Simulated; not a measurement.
# MnPd2Sn, PBE: a self-consistent calculation at fixed positions

Program: an electronic-structure code (development build), plane waves with its own PAW datasets. The cell is a known structure type with other elements put in, at an estimated volume. It was generated, and needn't be a real material.

## Input

Lengths are in Å, energies in eV and positions fractional. Keys for the starting density, mixing and convergence are left out.

```yaml
crystal:
  lattice:
    - [0.0, 3.174085, 3.174085]
    - [3.174085, 0.0, 3.174085]
    - [3.174085, 3.174085, 0.0]
  atoms:
    - { symbol: Mn, position: [0.0, 0.0, 0.0] }
    - { symbol: Pd, position: [0.25, 0.25, 0.25] }
    - { symbol: Pd, position: [0.75, 0.75, 0.75] }
    - { symbol: Sn, position: [0.5, 0.5, 0.5] }
kpoints:
  mp_grid: { grid: [5, 5, 5], shift: [0.0, 0.0, 0.0] }
magnetization:
  spin_polarized: false
scf:
  occupations: { method: fermi_dirac }
  lower_state_search: "off"
hamiltonian:
  pseudopotentials: { kind: paw }
  xc: pbe
basis:
  ecutwfc: 420
```

## Result

- Free energy: -23868.4798 eV per cell, -5967.1200 eV per atom (its zero depends on the PAW datasets)
- Energy extrapolated to zero smearing: -23868.3284 eV per cell
- Valence electrons: 65
- k-points at the start of the run: 10
- Spin: not polarised

Electrons near each atom are the smooth valence density's integral over a sphere (radii in Å: Mn 1.40, Pd 1.40, Sn 1.40). The spheres may overlap, only waves up to 11 Å⁻¹ are summed, and the values aren't ionic charges.

| Atom | Electrons |
|---|---|
| Mn 1 | 14.30 |
| Pd 2 | 17.40 |
| Pd 3 | 17.40 |
| Sn 4 | 12.39 |

Long-wave Fourier components of the smooth valence density, as its integral over the cell times exp(-iG·r), in electrons:

| h k l | d, Å | Re | Im |
|---|---|---|---|
| 0 0 1 | 3.665 | 2.11 | 0.00 |
| 0 1 0 | 3.665 | 2.11 | 0.00 |
| 1 0 0 | 3.665 | 2.11 | 0.00 |
| 1 1 1 | 3.665 | 2.11 | 0.00 |
| 0 1 1 | 3.174 | -5.07 | 0.00 |
| 1 0 1 | 3.174 | -5.07 | 0.00 |
| 1 1 0 | 3.174 | -5.07 | 0.00 |
| 0 1 -1 | 2.244 | 31.7 | 0.00 |
| 1 0 -1 | 2.244 | 31.7 | 0.00 |
| 1 1 2 | 2.244 | 31.7 | 0.00 |
| 1 -1 0 | 2.244 | 31.7 | 0.00 |
| 1 2 1 | 2.244 | 31.7 | 0.00 |
| 2 1 1 | 2.244 | 31.7 | 0.00 |
| 1 1 -1 | 1.914 | 2.25 | 0.00 |

This state isn't known to be the ground state.
